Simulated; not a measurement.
# Ni8S8, a composed functional: a self-consistent calculation at fixed positions

Program: an electronic-structure code (development build), plane waves with its own PAW datasets. The cell is a known structure type with other elements put in, at an estimated volume. It was generated, and needn't be a real material.

## Input

Lengths are in Å, energies in eV and positions fractional. Keys for the starting density, mixing and convergence are left out.

```yaml
crystal:
  lattice:
    - [6.239464, 0.0, 0.0]
    - [0.0, 6.239464, 0.0]
    - [0.0, 0.0, 6.41368]
  atoms:
    - { symbol: Ni, position: [0.475, 0.25, 0.0] }
    - { symbol: Ni, position: [0.75, 0.475, 0.5] }
    - { symbol: Ni, position: [0.525, 0.75, 0.0] }
    - { symbol: Ni, position: [0.25, 0.525, 0.5] }
    - { symbol: Ni, position: [0.0, 0.0, 0.25] }
    - { symbol: Ni, position: [0.0, 0.0, 0.75] }
    - { symbol: Ni, position: [0.0, 0.5, 0.0] }
    - { symbol: Ni, position: [0.5, 0.0, 0.5] }
    - { symbol: S, position: [0.2, 0.32, 0.22] }
    - { symbol: S, position: [0.68, 0.2, 0.72] }
    - { symbol: S, position: [0.8, 0.68, 0.22] }
    - { symbol: S, position: [0.32, 0.8, 0.72] }
    - { symbol: S, position: [0.8, 0.68, 0.78] }
    - { symbol: S, position: [0.32, 0.8, 0.28] }
    - { symbol: S, position: [0.2, 0.32, 0.78] }
    - { symbol: S, position: [0.68, 0.2, 0.28] }
kpoints:
  mp_grid: { grid: [3, 3, 3], shift: [0.0, 0.0, 0.0] }
magnetization:
  spin_polarized: false
scf:
  occupations: { method: fermi_dirac }
  lower_state_search: "off"
hamiltonian:
  pseudopotentials: { kind: paw }
  xc: { exchange: r2scan, correlation: pbe }
basis:
  ecutwfc: 500
```

## Result

- Free energy: -54010.6478 eV per cell, -3375.6655 eV per atom (its zero depends on the PAW datasets)
- Energy extrapolated to zero smearing: -54010.5861 eV per cell
- Valence electrons: 192
- k-points at the start of the run: 6
- Spin: not polarised

Electrons near each atom are the smooth valence density's integral over a sphere (radii in Å: Ni 1.38, S 1.32). The spheres may overlap, only waves up to 11 Å⁻¹ are summed, and the values aren't ionic charges.

| Atom | Electrons |
|---|---|
| Ni 1 | 17.84 |
| Ni 2 | 17.84 |
| Ni 3 | 17.84 |
| Ni 4 | 17.84 |
| Ni 5 | 17.47 |
| Ni 6 | 17.47 |
| Ni 7 | 18.08 |
| Ni 8 | 18.08 |
| S 9 | 5.53 |
| S 10 | 5.53 |
| S 11 | 5.53 |
| S 12 | 5.53 |
| S 13 | 5.53 |
| S 14 | 5.53 |
| S 15 | 5.53 |
| S 16 | 5.53 |

Long-wave Fourier components of the smooth valence density, as its integral over the cell times exp(-iG·r), in electrons:

| h k l | d, Å | Re | Im |
|---|---|---|---|
| 0 1 0 | 6.239 | -1.89 | 0.00 |
| 1 0 0 | 6.239 | -1.89 | 0.00 |
| 0 1 1 | 4.472 | -2.69 | 0.00 |
| 0 1 -1 | 4.472 | -2.69 | 0.00 |
| 1 0 1 | 4.472 | 2.69 | 0.00 |
| 1 0 -1 | 4.472 | 2.69 | 0.00 |
| 1 1 0 | 4.412 | -4.33 | 0.00 |
| 1 -1 0 | 4.412 | -4.33 | 0.00 |
| 1 1 1 | 3.635 | -13.5 | 0.00 |
| 1 1 -1 | 3.635 | -13.5 | 0.00 |
| 1 -1 1 | 3.635 | 13.5 | 0.00 |
| 1 -1 -1 | 3.635 | 13.5 | 0.00 |
| 0 0 2 | 3.207 | 34.7 | 0.00 |
| 0 2 0 | 3.120 | 38.1 | 0.00 |

This state isn't known to be the ground state.
